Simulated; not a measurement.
# K2OsO2Cl4, r2SCAN: a self-consistent calculation at fixed positions

Program: an electronic-structure code (development build), plane waves with its own PAW datasets. The cell is strained, with displaced atoms. It was generated, and needn't be a real material.

## Input

Lengths are in Å, energies in eV and positions fractional. Keys for the starting density, mixing and convergence are left out.

```yaml
crystal:
  lattice:
    - [-3.428667, 3.419563, 4.295214]
    - [3.413872, -3.431403, 4.292853]
    - [3.414693, 3.417428, -4.304671]
  atoms:
    - { symbol: K, position: [0.744962, 0.253904, 0.513462] }
    - { symbol: K, position: [0.273135, 0.766164, 0.510746] }
    - { symbol: Os, position: [0.011903, 0.999573, 0.991199] }
    - { symbol: O, position: [0.198624, 0.20304, 0.001928] }
    - { symbol: O, position: [0.824106, 0.8264, 0.037924] }
    - { symbol: Cl, position: [0.257114, 0.245703, 0.487404] }
    - { symbol: Cl, position: [0.255985, 0.759721, 0.012951] }
    - { symbol: Cl, position: [0.765379, 0.767695, 0.53206] }
    - { symbol: Cl, position: [0.747735, 0.270005, 0.00442] }
kpoints:
  mp_grid: { grid: [4, 4, 4], shift: [0.0, 0.0, 0.5] }
magnetization:
  spin_polarized: false
scf:
  occupations: { method: cold, width: 0.0574 }
  lower_state_search: "off"
hamiltonian:
  pseudopotentials: { kind: paw }
  xc: r2scan
basis:
  ecutwfc: 500
```

## Result

- Free energy: -19961.2341 eV per cell, -2217.9149 eV per atom (its zero depends on the PAW datasets)
- Energy extrapolated to zero smearing: -19961.2341 eV per cell
- Valence electrons: 74
- k-points at the start of the run: 32
- Spin: not polarised

Electrons near each atom are the smooth valence density's integral over a sphere (radii in Å: K 1.40, Os 1.40, O 0.95, Cl 1.28). The spheres may overlap, only waves up to 11 Å⁻¹ are summed, and the values aren't ionic charges.

| Atom | Electrons |
|---|---|
| K 1 | 7.82 |
| K 2 | 7.82 |
| Os 3 | 16.25 |
| O 4 | 5.86 |
| O 5 | 5.67 |
| Cl 6 | 6.30 |
| Cl 7 | 6.28 |
| Cl 8 | 6.39 |
| Cl 9 | 6.21 |

Long-wave Fourier components of the smooth valence density, as the integral over the cell of the density times exp(-iG·r), in electrons:

| h k l | d, Å | Re | Im |
|---|---|---|---|
| 0 1 -1 | 5.356 | 15.3 | -0.47 |
| 1 0 -1 | 5.354 | 18.5 | -1.31 |
| 1 0 0 | 5.342 | 15.8 | -1.13 |
| 0 1 0 | 5.336 | 17.9 | -0.42 |
| 1 -1 0 | 4.841 | 9.40 | -2.02 |
| 0 0 1 | 4.822 | 9.34 | 0.44 |
| 1 1 -1 | 4.294 | 10.7 | -1.62 |
| 1 -1 1 | 3.418 | 14.0 | -1.48 |
| 1 -1 -1 | 3.414 | 14.0 | -0.41 |
| 1 1 -2 | 3.214 | 12.1 | -2.13 |
| 2 0 -1 | 3.213 | 12.4 | -3.07 |
| 0 2 -1 | 3.212 | 12.8 | 0.30 |
| 1 1 0 | 3.200 | 13.3 | -0.75 |
| 1 -2 1 | 2.885 | 11.7 | -0.18 |

This state isn't known to be the ground state.
